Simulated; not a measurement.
# Yb2Au6, PBE +U: a self-consistent calculation at fixed positions

Program: an electronic-structure code (development build), plane waves with its own PAW datasets. The cell matches entry 1510516 of the Crystallography Open Database, at 1.008 times its volume per atom.

## Input

Lengths are in Å, energies in eV and positions fractional. Keys for the starting density, mixing and convergence are left out.

```yaml
crystal:
  lattice:
    - [5.99541903, 0.0, 0.0]
    - [0.0, 4.94070652, 0.0]
    - [0.0, 0.0, 5.0900907]
  atoms:
    - { symbol: Yb, position: [0.0, 0.0, 0.655] }
    - { symbol: Yb, position: [0.5, 0.5, 0.345] }
    - { symbol: Au, position: [0.25, 0.0, 0.155] }
    - { symbol: Au, position: [0.75, 0.0, 0.155] }
    - { symbol: Au, position: [0.75, 0.5, 0.845] }
    - { symbol: Au, position: [0.25, 0.5, 0.845] }
    - { symbol: Au, position: [0.0, 0.5, 0.345] }
    - { symbol: Au, position: [0.5, 0.0, 0.655] }
kpoints:
  mp_grid: { grid: [3, 4, 4], shift: [0.0, 0.0, 0.0] }
magnetization:
  spin_polarized: true
scf:
  occupations: { method: fermi_dirac }
hamiltonian:
  pseudopotentials: { kind: paw }
  xc: pbe
  hubbard:
    projectors: all-electron-ortho-atomic
    sites: [{ species: Yb, l: f, u_eff: 6.44 }]
basis:
  ecutwfc: 420
```

## Result

- Free energy: -106489.3180 eV per cell, -13311.1648 eV per atom (its zero depends on the PAW datasets)
- Energy extrapolated to zero smearing: -106489.2834 eV per cell
- Valence electrons: 162
- k-points at the start of the run: 18
- Spin: collinear, with every site's spin moment under 0.01 μB

Electrons near each atom are the smooth valence density's integral over a sphere (radii in Å: Yb 1.40, Au 1.40). The spheres may overlap, only waves up to 11 Å⁻¹ are summed, and the values aren't ionic charges.

| Atom | Electrons |
|---|---|
| Yb 1 | 22.31 |
| Yb 2 | 22.31 |
| Au 3 | 17.88 |
| Au 4 | 17.88 |
| Au 5 | 17.88 |
| Au 6 | 17.88 |
| Au 7 | 17.89 |
| Au 8 | 17.89 |

Long-wave Fourier components of the smooth valence density, as its integral over the cell times exp(-iG·r), in electrons:

| h k l | d, Å | Re | Im |
|---|---|---|---|
| 0 0 1 | 5.090 | -5.36 | 0.00 |
| 1 0 1 | 3.880 | 0.00 | 7.82 |
| 1 0 -1 | 3.880 | 0.00 | -7.82 |
| 1 1 0 | 3.813 | 9.47 | 0.00 |
| 1 -1 0 | 3.813 | 9.47 | 0.00 |
| 0 1 1 | 3.545 | 0.00 | 7.78 |
| 0 1 -1 | 3.545 | 0.00 | -7.78 |
| 1 1 1 | 3.052 | -5.38 | 0.00 |
| 1 1 -1 | 3.052 | -5.38 | 0.00 |
| 1 -1 1 | 3.052 | -5.38 | 0.00 |
| 1 -1 -1 | 3.052 | -5.38 | 0.00 |
| 2 0 0 | 2.998 | 9.70 | 0.00 |
| 2 0 1 | 2.583 | -50.8 | 0.00 |
| 2 0 -1 | 2.583 | -50.8 | 0.00 |

This state isn't known to be the ground state.
